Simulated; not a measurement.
# Rh3BCe, a composed functional: a self-consistent calculation at fixed positions

Program: an electronic-structure code (development build), plane waves with its own PAW datasets. The cell is a known structure type with other elements put in, at an estimated volume. It was generated, and needn't be a real material.

## Input

Lengths are in Å, energies in eV and positions fractional. Keys for the starting density, mixing and convergence are left out.

```yaml
crystal:
  lattice:
    - [4.26467768, 0.0, 0.0]
    - [0.0, 4.26467768, 0.0]
    - [0.0, 0.0, 4.26467768]
  atoms:
    - { symbol: Rh, position: [0.0, 0.5, 0.5] }
    - { symbol: Rh, position: [0.5, 0.0, 0.5] }
    - { symbol: Rh, position: [0.5, 0.5, 0.0] }
    - { symbol: B, position: [0.5, 0.5, 0.5] }
    - { symbol: Ce, position: [0.0, 0.0, 0.0] }
kpoints:
  mp_grid: { grid: [4, 4, 4], shift: [0.5, 0.5, 0.5] }
magnetization:
  spin_polarized: false
scf:
  occupations: { method: fermi_dirac, width: 0.0483 }
  lower_state_search: "off"
hamiltonian:
  pseudopotentials: { kind: paw }
  xc:
    exchange: { pbe: { weight: 1.0, kappa: 1.073, mu: 0.1481 } }
    correlation: { pbe: { weight: 1.0, beta: 0.0324 } }
basis:
  ecutwfc: 420
```

## Result

- Free energy: -25782.3589 eV per cell, -5156.4718 eV per atom (its zero depends on the PAW datasets)
- Energy extrapolated to zero smearing: -25782.3376 eV per cell
- Valence electrons: 66
- k-points at the start of the run: 4
- Spin: not polarised

Electrons near each atom are the smooth valence density's integral over a sphere (radii in Å: Rh 1.40, B 1.15, Ce 1.40). The spheres may overlap, only waves up to 11 Å⁻¹ are summed, and the values aren't ionic charges.

| Atom | Electrons |
|---|---|
| Rh 1 | 16.42 |
| Rh 2 | 16.42 |
| Rh 3 | 16.42 |
| B 4 | 3.23 |
| Ce 5 | 9.40 |

Long-wave Fourier components of the smooth valence density, as its integral over the cell times exp(-iG·r), in electrons:

| h k l | d, Å | Re | Im |
|---|---|---|---|
| 0 0 1 | 4.265 | -8.18 | 0.00 |
| 0 1 0 | 4.265 | -8.18 | 0.00 |
| 1 0 0 | 4.265 | -8.18 | 0.00 |
| 0 1 1 | 3.016 | -4.87 | 0.00 |
| 0 1 -1 | 3.016 | -4.87 | 0.00 |
| 1 0 1 | 3.016 | -4.87 | 0.00 |
| 1 0 -1 | 3.016 | -4.87 | 0.00 |
| 1 1 0 | 3.016 | -4.87 | 0.00 |
| 1 -1 0 | 3.016 | -4.87 | 0.00 |
| 1 1 1 | 2.462 | 28.5 | 0.00 |
| 1 1 -1 | 2.462 | 28.5 | 0.00 |
| 1 -1 1 | 2.462 | 28.5 | 0.00 |
| 1 -1 -1 | 2.462 | 28.5 | 0.00 |
| 0 0 2 | 2.132 | 24.5 | 0.00 |

This state isn't known to be the ground state.
